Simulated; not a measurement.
# Ga4O6, PBE: a self-consistent calculation at fixed positions

Program: an electronic-structure code (development build), plane waves with its own PAW datasets. The cell matches entry 2004987 of the Crystallography Open Database, at 1.000 times its volume per atom.

## Input

Lengths are in Å, energies in eV and positions fractional. Keys for the starting density, mixing and convergence are left out.

```yaml
crystal:
  lattice:
    - [0.0, 3.037389, 0.0]
    - [6.107581, -1.518695, 0.0]
    - [1.386122, 0.0, -5.630546]
  atoms:
    - { symbol: Ga, position: [0.0905, 0.181, 0.2054] }
    - { symbol: Ga, position: [0.9095, 0.819, 0.7946] }
    - { symbol: Ga, position: [0.65866, 0.31732, 0.68598] }
    - { symbol: Ga, position: [0.34134, 0.68268, 0.31402] }
    - { symbol: O, position: [0.1645, 0.329, 0.8902] }
    - { symbol: O, position: [0.8355, 0.671, 0.1098] }
    - { symbol: O, position: [0.1733, 0.3466, 0.4368] }
    - { symbol: O, position: [0.8267, 0.6534, 0.5632] }
    - { symbol: O, position: [0.4959, 0.9918, 0.7434] }
    - { symbol: O, position: [0.5041, 0.0082, 0.2566] }
kpoints:
  mp_grid: { grid: [6, 3, 3], shift: [0.0, 0.5, 0.5] }
magnetization:
  spin_polarized: false
scf:
  occupations: { method: fermi_dirac, width: 0.0123 }
  lower_state_search: "off"
hamiltonian:
  pseudopotentials: { kind: paw }
  xc: pbe
basis:
  ecutwfc: 420
```

## Result

- Free energy: -18539.9758 eV per cell, -1853.9976 eV per atom (its zero depends on the PAW datasets)
- Energy extrapolated to zero smearing: -18539.9758 eV per cell
- Valence electrons: 88
- k-points at the start of the run: 28
- Spin: not polarised

Electrons near each atom are the smooth valence density's integral over a sphere (radii in Å: Ga 1.40, O 0.95). The spheres may overlap, only waves up to 11 Å⁻¹ are summed, and the values aren't ionic charges.

| Atom | Electrons |
|---|---|
| Ga 1 | 13.39 |
| Ga 2 | 13.39 |
| Ga 3 | 12.91 |
| Ga 4 | 12.91 |
| O 5 | 5.78 |
| O 6 | 5.78 |
| O 7 | 5.78 |
| O 8 | 5.78 |
| O 9 | 5.81 |
| O 10 | 5.81 |

Long-wave Fourier components of the smooth valence density, as its integral over the cell times exp(-iG·r), in electrons:

| h k l | d, Å | Re | Im |
|---|---|---|---|
| 0 1 0 | 5.931 | -0.31 | 0.00 |
| 0 0 1 | 5.630 | -4.71 | 0.00 |
| 0 1 1 | 4.680 | 8.60 | 0.00 |
| 0 1 -1 | 3.669 | 5.28 | 0.00 |
| 0 2 0 | 2.965 | -22.4 | 0.00 |
| 1 0 0 | 2.942 | 5.03 | 0.00 |
| 1 -1 0 | 2.942 | 5.03 | 0.00 |
| 0 2 1 | 2.928 | -27.5 | 0.00 |
| 0 1 2 | 2.817 | -21.2 | 0.00 |
| 0 0 2 | 2.815 | -27.6 | 0.00 |
| 1 0 1 | 2.674 | -12.2 | 0.00 |
| 1 -1 -1 | 2.674 | -12.2 | 0.00 |
| 1 0 -1 | 2.547 | 26.8 | 0.00 |
| 1 -1 1 | 2.547 | 26.8 | 0.00 |

This state isn't known to be the ground state.
